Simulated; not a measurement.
# Th2TeN2, r2SCAN with spin-orbit coupling: a self-consistent calculation at fixed positions

Program: an electronic-structure code (development build), plane waves with its own PAW datasets. The cell is strained, with displaced atoms. It was generated, and needn't be a real material.

## Input

Lengths are in Å, energies in eV and positions fractional. Keys for the starting density, mixing and convergence are left out.

```yaml
crystal:
  lattice:
    - [0.132503, 3.967116, 0.00061]
    - [4.112865, 0.132503, -0.08964]
    - [2.265161, 2.04884, -6.557086]
  atoms:
    - { symbol: Th, position: [0.34953, 0.338869, 0.304266] }
    - { symbol: Th, position: [0.662588, 0.647225, 0.691621] }
    - { symbol: Te, position: [0.99956, 0.000101, 7.2e-05] }
    - { symbol: "N", position: [0.239483, 0.752453, 0.503719] }
    - { symbol: "N", position: [0.751499, 0.232391, 0.503437] }
kpoints:
  mp_grid: { grid: [5, 5, 3], shift: [0.0, 0.0, 0.5] }
magnetization:
  noncollinear: true
  spin_orbit: true
scf:
  occupations: { method: fermi_dirac }
hamiltonian:
  pseudopotentials: { kind: paw_fr }
  xc: r2scan
basis:
  ecutwfc: 500
```

## Result

- Free energy: -34189.4706 eV per cell, -6837.8941 eV per atom (its zero depends on the PAW datasets)
- Energy extrapolated to zero smearing: -34189.4705 eV per cell
- Valence electrons: 50
- k-points at the start of the run: 38
- Spin: spinor wavefunctions, with every site's spin moment under 0.01 μB

Electrons near each atom are the smooth valence density's integral over a sphere (radii in Å: Th 1.40, Te 1.40, N 1.02). The spheres may overlap, only waves up to 11 Å⁻¹ are summed, and the values aren't ionic charges.

| Atom | Electrons |
|---|---|
| Th 1 | 8.60 |
| Th 2 | 8.66 |
| Te 3 | 14.29 |
| N 4 | 5.00 |
| N 5 | 4.99 |

Long-wave Fourier components of the smooth valence density, as its integral over the cell times exp(-iG·r), in electrons:

| h k l | d, Å | Re | Im |
|---|---|---|---|
| 0 0 1 | 6.508 | -1.85 | 0.14 |
| 0 1 1 | 3.963 | 4.22 | -0.43 |
| 0 1 0 | 3.865 | 5.45 | -0.26 |
| 1 0 0 | 3.792 | 5.39 | 0.29 |
| 1 0 1 | 3.787 | 4.38 | 0.18 |
| 0 0 2 | 3.254 | 10.9 | -0.54 |
| 0 1 2 | 3.048 | 17.8 | 0.51 |
| 1 1 1 | 2.948 | 9.71 | -0.23 |
| 1 0 -1 | 2.929 | 16.1 | -0.34 |
| 1 0 2 | 2.922 | 16.5 | -0.08 |
| 0 1 -1 | 2.918 | 15.9 | 0.19 |
| 1 -1 0 | 2.761 | 8.53 | -0.38 |
| 1 1 2 | 2.716 | 13.1 | 0.16 |
| 1 1 0 | 2.656 | 12.5 | 0.49 |

This state isn't known to be the ground state.
